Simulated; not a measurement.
# Ba4Te2Zn2N2, PBE: a self-consistent calculation at fixed positions

Program: an electronic-structure code (development build), plane waves with its own PAW datasets. The cell is a known structure type with other elements put in, then strained and with its atoms displaced. It was generated, and needn't be a real material.

## Input

Lengths are in Å, energies in eV and positions fractional. Keys for the starting density, mixing and convergence are left out.

```yaml
crystal:
  lattice:
    - [7.455274, 0.08644, -0.0083]
    - [0.050201, 4.436415, -0.065933]
    - [-3.108159, -0.173947, 9.506899]
  atoms:
    - { symbol: Ba, position: [0.798126, 0.262255, 0.037146] }
    - { symbol: Ba, position: [0.196959, 0.741508, 0.956228] }
    - { symbol: Ba, position: [0.80599, 0.259551, 0.618775] }
    - { symbol: Ba, position: [0.189811, 0.764202, 0.384737] }
    - { symbol: Te, position: [0.334016, 0.251317, 0.703323] }
    - { symbol: Te, position: [0.658509, 0.752603, 0.295823] }
    - { symbol: Zn, position: [0.462219, 0.25016, 0.24211] }
    - { symbol: Zn, position: [0.543676, 0.757915, 0.752659] }
    - { symbol: "N", position: [0.188929, 0.252679, 0.178327] }
    - { symbol: "N", position: [0.809765, 0.735272, 0.829195] }
kpoints:
  mp_grid: { grid: [3, 4, 2], shift: [0.5, 0.5, 0.0] }
magnetization:
  spin_polarized: false
scf:
  occupations: { method: gaussian, width: 0.0219 }
  lower_state_search: "off"
hamiltonian:
  pseudopotentials: { kind: paw }
  xc: pbe
basis:
  ecutwfc: 420
```

## Result

- Free energy: -45170.8991 eV per cell, -4517.0899 eV per atom (its zero depends on the PAW datasets)
- Energy extrapolated to zero smearing: -45170.8991 eV per cell
- Valence electrons: 106
- k-points at the start of the run: 12
- Spin: not polarised

Electrons near each atom are the smooth valence density's integral over a sphere (radii in Å: Ba 1.40, Te 1.40, Zn 1.40, N 1.02). The spheres may overlap, only waves up to 11 Å⁻¹ are summed, and the values aren't ionic charges.

| Atom | Electrons |
|---|---|
| Ba 1 | 7.37 |
| Ba 2 | 7.37 |
| Ba 3 | 7.35 |
| Ba 4 | 7.34 |
| Te 5 | 14.16 |
| Te 6 | 14.19 |
| Zn 7 | 11.50 |
| Zn 8 | 11.54 |
| N 9 | 4.59 |
| N 10 | 4.63 |

Long-wave Fourier components of the smooth valence density, as its integral over the cell times exp(-iG·r), in electrons:

| h k l | d, Å | Re | Im |
|---|---|---|---|
| 0 0 1 | 9.500 | 0.63 | 0.38 |
| 1 0 0 | 7.083 | -22.3 | 0.20 |
| 1 0 -1 | 6.780 | 2.25 | -0.17 |
| 1 0 1 | 4.983 | 8.65 | 1.00 |
| 0 0 2 | 4.750 | -34.8 | -0.14 |
| 1 0 -2 | 4.676 | 34.3 | -0.68 |
| 0 1 0 | 4.434 | -0.50 | -0.02 |
| 0 1 -1 | 4.064 | -0.96 | 0.35 |
| 0 1 1 | 3.974 | -1.22 | -0.79 |
| 1 1 0 | 3.780 | -14.1 | -0.84 |
| 1 1 -1 | 3.768 | -2.02 | 1.46 |
| 1 -1 0 | 3.737 | 12.6 | -0.58 |
| 2 0 -1 | 3.719 | 16.3 | 1.77 |
| 1 -1 -1 | 3.656 | 1.30 | 0.06 |

This state isn't known to be the ground state.
